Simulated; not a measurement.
# O4Li2Cu2, PBE: a self-consistent calculation at fixed positions

Program: an electronic-structure code (development build), plane waves with its own PAW datasets. The cell is a known structure type with other elements put in, at an estimated volume. It was generated, and needn't be a real material.

## Input

Lengths are in Å, energies in eV and positions fractional. Keys for the starting density, mixing and convergence are left out.

```yaml
crystal:
  lattice:
    - [2.970699, 0.0, 0.0]
    - [-1.48535, 2.572701, 0.0]
    - [0.0, -3.430262, 9.851888]
  atoms:
    - { symbol: O, position: [0.2416, 0.4832, 0.3624] }
    - { symbol: O, position: [0.2416, 0.4832, 0.8624] }
    - { symbol: O, position: [0.7584, 0.5168, 0.1376] }
    - { symbol: O, position: [0.7584, 0.5168, 0.6376] }
    - { symbol: Li, position: [0.0, 0.0, 0.0] }
    - { symbol: Li, position: [0.0, 0.0, 0.5] }
    - { symbol: Cu, position: [0.5, 0.0, 0.25], spin: 1.0 }
    - { symbol: Cu, position: [0.5, 0.0, 0.75], spin: -1.0 }
kpoints:
  mp_grid: { grid: [7, 7, 2], shift: [0.0, 0.5, 0.5] }
magnetization:
  spin_polarized: true
scf:
  occupations: { method: fermi_dirac }
hamiltonian:
  pseudopotentials: { kind: paw }
  xc: pbe
basis:
  ecutwfc: 420
```

## Result

- Free energy: -15927.7274 eV per cell, -1990.9659 eV per atom (its zero depends on the PAW datasets)
- Energy extrapolated to zero smearing: -15927.7066 eV per cell
- Valence electrons: 68
- k-points at the start of the run: 28
- Spin: collinear
- Total spin moment of the cell: about 0.0 μB

Electrons near each atom are the smooth valence density's integral over a sphere (radii in Å: O 0.95, Li 1.40, Cu 1.40). The spheres may overlap, only waves up to 11 Å⁻¹ are summed, and the values aren't ionic charges. The spin moments are the program's own, from other spheres that don't overlap.

| Atom | Electrons | Spin moment, μB |
|---|---|---|
| O 1 | 5.59 | 0.46 |
| O 2 | 5.59 | -0.46 |
| O 3 | 5.59 | 0.46 |
| O 4 | 5.59 | -0.46 |
| Li 5 | 3.00 | 0.00 |
| Li 6 | 3.00 | 0.00 |
| Cu 7 | 18.93 | 0.88 |
| Cu 8 | 18.93 | -0.88 |

Long-wave Fourier components of the smooth valence density, as its integral over the cell times exp(-iG·r), in electrons:

| h k l | d, Å | Re | Im |
|---|---|---|---|
| 0 0 2 | 4.926 | -32.4 | 0.00 |
| 1 0 0 | 2.535 | -22.3 | 0.00 |
| 1 -1 0 | 2.535 | -22.3 | 0.00 |
| 0 1 -2 | 2.535 | -22.3 | 0.00 |
| 0 0 4 | 2.463 | 14.9 | 0.00 |
| 1 0 -2 | 2.430 | 14.2 | 0.00 |
| 1 -1 2 | 2.430 | 14.2 | 0.00 |
| 0 1 0 | 2.430 | 14.2 | 0.00 |
| 1 0 2 | 2.111 | 39.2 | 0.00 |
| 1 -1 -2 | 2.111 | 39.2 | 0.00 |
| 0 1 -4 | 2.111 | 39.2 | 0.00 |
| 1 0 -4 | 1.940 | -16.2 | 0.00 |
| 1 -1 4 | 1.940 | -16.2 | 0.00 |
| 0 1 2 | 1.940 | -16.2 | 0.00 |

This state isn't known to be the ground state.
